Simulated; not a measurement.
# Sn16Ru4Li4, BLYP: a self-consistent calculation at fixed positions

Program: an electronic-structure code (development build), plane waves with its own PAW datasets. The cell is strained, with displaced atoms. It was generated, and needn't be a real material.

## Input

Lengths are in Å, energies in eV and positions fractional. Keys for the starting density, mixing and convergence are left out.

```yaml
crystal:
  lattice:
    - [-3.276211, 3.262798, 5.524513]
    - [6.548791, 0.010753, -0.008533]
    - [3.297717, 9.807022, -5.522806]
  atoms:
    - { symbol: Sn, position: [0.183964, 0.506438, 0.497495] }
    - { symbol: Sn, position: [0.723085, 0.58495, 0.985687] }
    - { symbol: Sn, position: [0.126994, 0.060251, 0.385174] }
    - { symbol: Sn, position: [0.627461, 0.045793, 0.882053] }
    - { symbol: Sn, position: [0.362864, 0.161879, 0.667089] }
    - { symbol: Sn, position: [0.901033, 0.219226, 0.155488] }
    - { symbol: Sn, position: [0.458249, 0.695422, 0.734934] }
    - { symbol: Sn, position: [0.957296, 0.656735, 0.232491] }
    - { symbol: Sn, position: [0.00791, 0.261614, 0.735286] }
    - { symbol: Sn, position: [0.550798, 0.258074, 0.269898] }
    - { symbol: Sn, position: [0.114387, 0.78927, 0.862265] }
    - { symbol: Sn, position: [0.599054, 0.775413, 0.351425] }
    - { symbol: Sn, position: [0.379386, 0.955941, 0.105625] }
    - { symbol: Sn, position: [0.842609, 0.964958, 0.596763] }
    - { symbol: Sn, position: [0.280643, 0.465051, 0.018436] }
    - { symbol: Sn, position: [0.787744, 0.442786, 0.51405] }
    - { symbol: Ru, position: [0.349297, 0.218185, 0.872333] }
    - { symbol: Ru, position: [0.840634, 0.244522, 0.370734] }
    - { symbol: Ru, position: [0.118447, 0.70479, 0.655111] }
    - { symbol: Ru, position: [0.631374, 0.742529, 0.124833] }
    - { symbol: Li, position: [0.983657, 0.975368, 0.008637] }
    - { symbol: Li, position: [0.521193, 0.00212, 0.503158] }
    - { symbol: Li, position: [0.207821, 0.511057, 0.243605] }
    - { symbol: Li, position: [0.746438, 0.486634, 0.71969] }
kpoints:
  mp_grid: { grid: [3, 3, 2], shift: [0.0, 0.5, 0.0] }
magnetization:
  spin_polarized: false
scf:
  occupations: { method: fermi_dirac, width: 0.1182 }
  lower_state_search: "off"
hamiltonian:
  pseudopotentials: { kind: paw }
  xc: blyp
basis:
  ecutwfc: 420
```

## Result

- Free energy: -121034.1003 eV per cell, -5043.0875 eV per atom (its zero depends on the PAW datasets)
- Energy extrapolated to zero smearing: -121033.8967 eV per cell
- Valence electrons: 300
- k-points at the start of the run: 10
- Spin: not polarised

Electrons near each atom are the smooth valence density's integral over a sphere (radii in Å: Sn 1.40, Ru 1.40, Li 1.40). The spheres may overlap, only waves up to 11 Å⁻¹ are summed, and the values aren't ionic charges.

| Atom | Electrons |
|---|---|
| Sn 1 | 12.44 |
| Sn 2 | 12.47 |
| Sn 3 | 12.27 |
| Sn 4 | 12.38 |
| Sn 5 | 12.46 |
| Sn 6 | 12.43 |
| Sn 7 | 12.44 |
| Sn 8 | 12.52 |
| Sn 9 | 12.56 |
| Sn 10 | 12.60 |
| Sn 11 | 12.51 |
| Sn 12 | 12.33 |
| Sn 13 | 12.38 |
| Sn 14 | 12.48 |
| Sn 15 | 12.37 |
| Sn 16 | 12.51 |
| Ru 17 | 15.31 |
| Ru 18 | 15.75 |
| Ru 19 | 15.40 |
| Ru 20 | 15.35 |
| Li 21 | 3.07 |
| Li 22 | 3.10 |
| Li 23 | 3.21 |
| Li 24 | 3.06 |

Long-wave Fourier components of the smooth valence density, as its integral over the cell times exp(-iG·r), in electrons:

| h k l | d, Å | Re | Im |
|---|---|---|---|
| 0 0 1 | 11.246 | 0.10 | 1.86 |
| 1 0 0 | 6.414 | 3.91 | 4.74 |
| 0 1 1 | 5.663 | 0.06 | 17.6 |
| 1 -1 0 | 5.656 | -12.7 | 6.31 |
| 1 -1 -1 | 5.639 | 8.23 | -9.02 |
| 0 1 0 | 5.626 | 0.54 | -3.17 |
| 1 0 1 | 5.624 | 5.62 | -5.77 |
| 0 0 2 | 5.623 | -11.9 | -4.14 |
| 1 0 -1 | 5.520 | -66.5 | -8.28 |
| 0 1 2 | 4.633 | 10.6 | 13.1 |
| 1 -1 1 | 4.618 | 21.6 | -5.91 |
| 1 -1 -2 | 4.590 | -0.18 | 2.33 |
| 0 1 -1 | 4.573 | 5.96 | 7.24 |
| 1 0 2 | 4.274 | -0.17 | -2.48 |

This state isn't known to be the ground state.
